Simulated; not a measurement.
# F2, r2SCAN: a self-consistent calculation at fixed positions

Program: an electronic-structure code (development build), plane waves with its own PAW datasets. The system is an isolated atom, molecule or cluster in a periodic box.

## Input

Lengths are in Å, energies in eV and positions fractional. Keys for the starting density, mixing and convergence are left out.

```yaml
crystal:
  lattice:
    - [10.577075, 0.0, 0.0]
    - [0.0, 12.541482, 0.0]
    - [0.0, 0.0, 10.604216]
  atoms:
    - { symbol: F, position: [0.432375, 0.2748, 0.505319] }
    - { symbol: F, position: [0.439816, 0.161252, 0.539932] }
kpoints:
  mp_grid: { grid: [1, 1, 1], shift: [0.0, 0.0, 0.0] }
magnetization:
  spin_polarized: false
scf:
  occupations: { method: fermi_dirac, width: 0.0115 }
  lower_state_search: "off"
hamiltonian:
  pseudopotentials: { kind: paw }
  xc: r2scan
basis:
  ecutwfc: 500
```

## Result

- Free energy: -1613.6137 eV per cell, -806.8069 eV per atom (its zero depends on the PAW datasets)
- Energy extrapolated to zero smearing: -1613.6137 eV per cell
- Valence electrons: 14
- k-points at the start of the run: 1
- Spin: not polarised

Electrons near each atom are the smooth valence density's integral over a sphere (radii in Å: F 0.96). The spheres may overlap, only waves up to 11 Å⁻¹ are summed, and the values aren't ionic charges.

| Atom | Electrons |
|---|---|
| F 1 | 6.53 |
| F 2 | 6.53 |

Long-wave Fourier components of the smooth valence density, as its integral over the cell times exp(-iG·r), in electrons:

| h k l | d, Å | Re | Im |
|---|---|---|---|
| 0 1 0 | 12.541 | 2.58 | -12.7 |
| 0 0 1 | 10.604 | -13.4 | 1.92 |
| 1 0 0 | 10.577 | -12.6 | -5.33 |
| 0 1 1 | 8.098 | -0.76 | 13.0 |
| 0 1 -1 | 8.098 | -4.05 | 11.3 |
| 1 1 0 | 8.085 | -7.19 | 10.5 |
| 1 -1 0 | 8.085 | 2.49 | -12.2 |
| 1 0 1 | 7.489 | 12.8 | 3.39 |
| 1 0 -1 | 7.489 | 11.4 | 6.87 |
| 1 1 1 | 6.430 | 5.67 | -11.4 |
| 1 1 -1 | 6.430 | 8.04 | -8.72 |
| 1 -1 1 | 6.430 | -0.68 | 11.6 |
| 1 -1 -1 | 6.430 | -4.24 | 11.9 |
| 0 2 0 | 6.271 | -9.14 | -3.88 |

This state isn't known to be the ground state.
